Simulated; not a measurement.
# Os2Sb4, HSE06: a self-consistent calculation at fixed positions

Program: an electronic-structure code (development build), plane waves with its own PAW datasets. The cell is strained, with displaced atoms. It was generated, and needn't be a real material.

## Input

Lengths are in Å, energies in eV and positions fractional. Keys for the starting density, mixing and convergence are left out.

```yaml
crystal:
  lattice:
    - [5.714271, -0.068156, 0.032925]
    - [-0.076856, 6.833198, 0.215619]
    - [0.017767, 0.103184, 3.182452]
  atoms:
    - { symbol: Os, position: [0.98508, 0.995774, 0.025596] }
    - { symbol: Os, position: [0.518766, 0.463706, 0.477712] }
    - { symbol: Sb, position: [0.172198, 0.363153, 0.953573] }
    - { symbol: Sb, position: [0.817386, 0.652515, 0.008315] }
    - { symbol: Sb, position: [0.687676, 0.14954, 0.546233] }
    - { symbol: Sb, position: [0.32183, 0.855216, 0.456507] }
kpoints:
  mp_grid: { grid: [2, 2, 4], shift: [0, 0, 0] }
magnetization:
  spin_polarized: false
scf:
  occupations: { method: fermi_dirac, width: 0.0196 }
hamiltonian:
  pseudopotentials: { kind: paw }
  xc: hse06
basis:
  ecutwfc: 420
```

## Result

The hybrid ran on the mesh above. Its free energy and density were then corrected to a 3×3×6 mesh, by adding the change that a PBE run showed between the two meshes.

- Free energy: -48726.2001 eV per cell, -8121.0333 eV per atom (its zero depends on the PAW datasets)
- Valence electrons: 92
- k-points at the start of the run: 12
- Spin: not polarised

Electrons near each atom are the smooth valence density's integral over a sphere (radii in Å: Os 1.40, Sb 1.40). The spheres may overlap, only waves up to 11 Å⁻¹ are summed, and the values aren't ionic charges.

| Atom | Electrons |
|---|---|
| Os 1 | 15.14 |
| Os 2 | 15.18 |
| Sb 3 | 13.30 |
| Sb 4 | 13.34 |
| Sb 5 | 13.50 |
| Sb 6 | 13.20 |

Long-wave Fourier components of the smooth valence density, as its integral over the cell times exp(-iG·r), in electrons:

| h k l | d, Å | Re | Im |
|---|---|---|---|
| 0 1 0 | 6.821 | 0.07 | -2.32 |
| 1 0 0 | 5.713 | 0.81 | 3.55 |
| 1 -1 0 | 4.432 | 11.5 | -2.20 |
| 1 1 0 | 4.329 | 12.8 | 2.68 |
| 0 2 0 | 3.411 | 9.40 | 5.75 |
| 0 0 1 | 3.177 | 0.29 | -0.60 |
| 1 -2 0 | 2.959 | -28.7 | 3.06 |
| 0 1 1 | 2.954 | 2.85 | 1.61 |
| 1 2 0 | 2.898 | 30.3 | -3.50 |
| 2 0 0 | 2.856 | -4.86 | -0.40 |
| 0 1 -1 | 2.812 | -8.83 | 4.53 |
| 1 0 1 | 2.792 | 29.1 | 1.02 |
| 1 0 -1 | 2.762 | 31.6 | -0.64 |
| 2 -1 0 | 2.657 | 19.7 | 6.51 |

This state isn't known to be the ground state.
